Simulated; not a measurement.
# NbCr3, PBE0: a self-consistent calculation at fixed positions

Program: an electronic-structure code (development build), plane waves with its own PAW datasets. The cell is a known structure type with other elements put in, at an estimated volume. It was generated, and needn't be a real material.

## Input

Lengths are in Å, energies in eV and positions fractional. Keys for the starting density, mixing and convergence are left out.

```yaml
crystal:
  lattice:
    - [0.0, 3.69312712, 0.0]
    - [3.69312712, 0.0, 0.0]
    - [1.84656405, 1.84656405, -3.77984488]
  atoms:
    - { symbol: Nb, position: [0.0, 0.0, 0.0], spin: 1.0 }
    - { symbol: Cr, position: [0.5, 0.5, 0.0], spin: -3.0 }
    - { symbol: Cr, position: [0.75, 0.25, 0.5], spin: 3.0 }
    - { symbol: Cr, position: [0.25, 0.75, 0.5], spin: -3.0 }
kpoints:
  mp_grid: { grid: [5, 5, 5], shift: [0, 0, 0] }
magnetization:
  spin_polarized: true
scf:
  occupations: { method: fermi_dirac }
hamiltonian:
  pseudopotentials: { kind: paw }
  xc: pbe0
basis:
  ecutwfc: 420
```

## Result

- Free energy: -14681.1392 eV per cell, -3670.2848 eV per atom (its zero depends on the PAW datasets)
- Energy extrapolated to zero smearing: -14681.1282 eV per cell
- Valence electrons: 55
- k-points at the start of the run: 18
- Spin: collinear
- Total spin moment of the cell: about -3.6 μB

Electrons near each atom are the smooth valence density's integral over a sphere (radii in Å: Nb 1.40, Cr 1.40). The spheres may overlap, only waves up to 11 Å⁻¹ are summed, and the values aren't ionic charges. The spin moments are the program's own, from other spheres that don't overlap.

| Atom | Electrons | Spin moment, μB |
|---|---|---|
| Nb 1 | 11.85 | 0.18 |
| Cr 2 | 13.88 | -3.17 |
| Cr 3 | 13.87 | 2.93 |
| Cr 4 | 13.88 | -3.13 |

Long-wave Fourier components of the smooth valence density, as its integral over the cell times exp(-iG·r), in electrons:

| h k l | d, Å | Re | Im |
|---|---|---|---|
| 0 0 1 | 3.780 | -2.27 | 0.00 |
| 0 1 0 | 3.318 | -2.47 | 0.01 |
| 0 1 1 | 3.318 | -2.47 | -0.01 |
| 1 0 0 | 3.318 | -2.47 | -0.01 |
| 1 0 1 | 3.318 | -2.47 | 0.01 |
| 1 -1 0 | 2.611 | -2.79 | 0.00 |
| 1 1 1 | 2.611 | -2.79 | 0.00 |
| 1 1 2 | 2.148 | 25.5 | 0.00 |
| 1 -1 1 | 2.148 | 25.5 | 0.00 |
| 1 -1 -1 | 2.148 | 25.5 | 0.00 |
| 1 1 0 | 2.148 | 25.5 | 0.00 |
| 0 1 2 | 2.082 | -2.93 | 0.04 |
| 1 0 2 | 2.082 | -2.93 | -0.04 |
| 0 1 -1 | 2.082 | -2.93 | -0.04 |

This state isn't known to be the ground state.
